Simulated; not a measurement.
# Zn4P6, PBE: a self-consistent calculation at fixed positions

Program: an electronic-structure code (development build), plane waves with its own PAW datasets. The cell is a known structure type with other elements put in, then strained and with its atoms displaced. It was generated, and needn't be a real material.

## Input

Lengths are in Å, energies in eV and positions fractional. Keys for the starting density, mixing and convergence are left out.

```yaml
crystal:
  lattice:
    - [5.353452, 0.062593, 0.034733]
    - [2.599652, -6.845925, 0.068688]
    - [1.320142, 0.047272, -4.255212]
  atoms:
    - { symbol: Zn, position: [0.136705, 0.761244, 0.978881] }
    - { symbol: Zn, position: [0.879712, 0.207803, 0.968169] }
    - { symbol: Zn, position: [0.493206, 0.48779, 0.501385] }
    - { symbol: Zn, position: [0.996064, 0.498647, 0.468826] }
    - { symbol: P, position: [0.670561, 0.015841, 0.508822] }
    - { symbol: P, position: [0.311791, 0.005576, 0.486507] }
    - { symbol: P, position: [0.590827, 0.208779, 0.832261] }
    - { symbol: P, position: [0.179832, 0.251283, 0.185429] }
    - { symbol: P, position: [0.436803, 0.750203, 0.191937] }
    - { symbol: P, position: [0.791751, 0.760846, 0.779988] }
kpoints:
  mp_grid: { grid: [4, 3, 4], shift: [0.5, 0.5, 0.0] }
magnetization:
  spin_polarized: false
scf:
  occupations: { method: fermi_dirac }
  lower_state_search: "off"
hamiltonian:
  pseudopotentials: { kind: paw }
  xc: pbe
basis:
  ecutwfc: 420
```

## Result

- Free energy: -17804.5792 eV per cell, -1780.4579 eV per atom (its zero depends on the PAW datasets)
- Energy extrapolated to zero smearing: -17804.4956 eV per cell
- Valence electrons: 78
- k-points at the start of the run: 24
- Spin: not polarised

Electrons near each atom are the smooth valence density's integral over a sphere (radii in Å: Zn 1.40, P 1.39). The spheres may overlap, only waves up to 11 Å⁻¹ are summed, and the values aren't ionic charges.

| Atom | Electrons |
|---|---|
| Zn 1 | 11.64 |
| Zn 2 | 12.09 |
| Zn 3 | 11.40 |
| Zn 4 | 11.72 |
| P 5 | 5.50 |
| P 6 | 5.18 |
| P 7 | 5.79 |
| P 8 | 5.11 |
| P 9 | 5.11 |
| P 10 | 4.97 |

Long-wave Fourier components of the smooth valence density, as its integral over the cell times exp(-iG·r), in electrons:

| h k l | d, Å | Re | Im |
|---|---|---|---|
| 0 1 0 | 6.875 | -8.94 | -1.01 |
| 1 0 0 | 4.828 | 7.66 | -0.33 |
| 1 1 0 | 4.773 | 10.3 | 1.51 |
| 0 0 1 | 4.263 | -1.75 | 1.39 |
| 1 0 1 | 3.757 | 6.38 | -0.34 |
| 1 1 1 | 3.704 | 10.2 | 4.06 |
| 0 1 -1 | 3.648 | 16.5 | -2.26 |
| 0 1 1 | 3.599 | 17.0 | 3.65 |
| 1 -1 0 | 3.446 | -11.1 | 2.03 |
| 0 2 0 | 3.438 | -3.14 | -3.18 |
| 1 2 0 | 3.386 | -6.27 | -1.58 |
| 1 -1 1 | 2.999 | -5.57 | 2.07 |
| 1 2 1 | 2.921 | -0.26 | -1.91 |
| 1 1 -1 | 2.829 | 17.9 | -3.63 |

This state isn't known to be the ground state.
